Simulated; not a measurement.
# Si2Co6Na2, PBE: a self-consistent calculation at fixed positions

Program: an electronic-structure code (development build), plane waves with its own PAW datasets. The cell is a known structure type with other elements put in, at an estimated volume. It was generated, and needn't be a real material.

## Input

Lengths are in Å, energies in eV and positions fractional. Keys for the starting density, mixing and convergence are left out.

```yaml
crystal:
  lattice:
    - [2.757399, 4.775952, 0.0]
    - [-2.757399, 4.775952, 0.0]
    - [0.0, 0.0, 5.472048]
  atoms:
    - { symbol: Si, position: [0.3333, 0.3334, 0.5] }
    - { symbol: Si, position: [0.6666, 0.6667, 0.5] }
    - { symbol: Co, position: [0.5, 0.5, 0.2422] }
    - { symbol: Co, position: [0.5, 0.0, 0.2422] }
    - { symbol: Co, position: [0.0, 0.5, 0.2422] }
    - { symbol: Co, position: [0.0, 0.5, 0.7578] }
    - { symbol: Co, position: [0.5, 0.0, 0.7578] }
    - { symbol: Co, position: [0.5, 0.5, 0.7578] }
    - { symbol: Na, position: [0.0, 0.0, 0.0] }
    - { symbol: Na, position: [0.0, 0.0, 0.5] }
kpoints:
  mp_grid: { grid: [4, 4, 4], shift: [0.0, 0.0, 0.0] }
magnetization:
  spin_polarized: false
scf:
  occupations: { method: fermi_dirac }
  lower_state_search: "off"
hamiltonian:
  pseudopotentials: { kind: paw }
  xc: pbe
basis:
  ecutwfc: 420
```

## Result

- Free energy: -34997.2456 eV per cell, -3499.7246 eV per atom (its zero depends on the PAW datasets)
- Energy extrapolated to zero smearing: -34996.9383 eV per cell
- Valence electrons: 128
- k-points at the start of the run: 21
- Spin: not polarised

Electrons near each atom are the smooth valence density's integral over a sphere (radii in Å: Si 1.40, Co 1.39, Na 1.40). The spheres may overlap, only waves up to 11 Å⁻¹ are summed, and the values aren't ionic charges.

| Atom | Electrons |
|---|---|
| Si 1 | 4.90 |
| Si 2 | 4.90 |
| Co 3 | 16.84 |
| Co 4 | 16.84 |
| Co 5 | 16.84 |
| Co 6 | 16.84 |
| Co 7 | 16.84 |
| Co 8 | 16.84 |
| Na 9 | 8.41 |
| Na 10 | 8.43 |

Long-wave Fourier components of the smooth valence density, as its integral over the cell times exp(-iG·r), in electrons:

| h k l | d, Å | Re | Im |
|---|---|---|---|
| 0 0 1 | 5.472 | -1.10 | 0.00 |
| 0 1 0 | 4.776 | -16.9 | 0.00 |
| 1 0 0 | 4.776 | -16.9 | 0.00 |
| 1 1 0 | 4.776 | -16.9 | 0.00 |
| 0 1 1 | 3.598 | 0.42 | 0.00 |
| 0 1 -1 | 3.598 | 0.42 | 0.00 |
| 1 0 1 | 3.598 | 0.42 | 0.00 |
| 1 0 -1 | 3.598 | 0.42 | 0.00 |
| 1 1 1 | 3.598 | 0.42 | 0.00 |
| 1 1 -1 | 3.598 | 0.42 | 0.00 |
| 1 -1 0 | 2.757 | -9.52 | 0.00 |
| 1 2 0 | 2.757 | -9.52 | 0.00 |
| 2 1 0 | 2.757 | -9.52 | 0.00 |
| 0 0 2 | 2.736 | -57.0 | 0.00 |

This state isn't known to be the ground state.
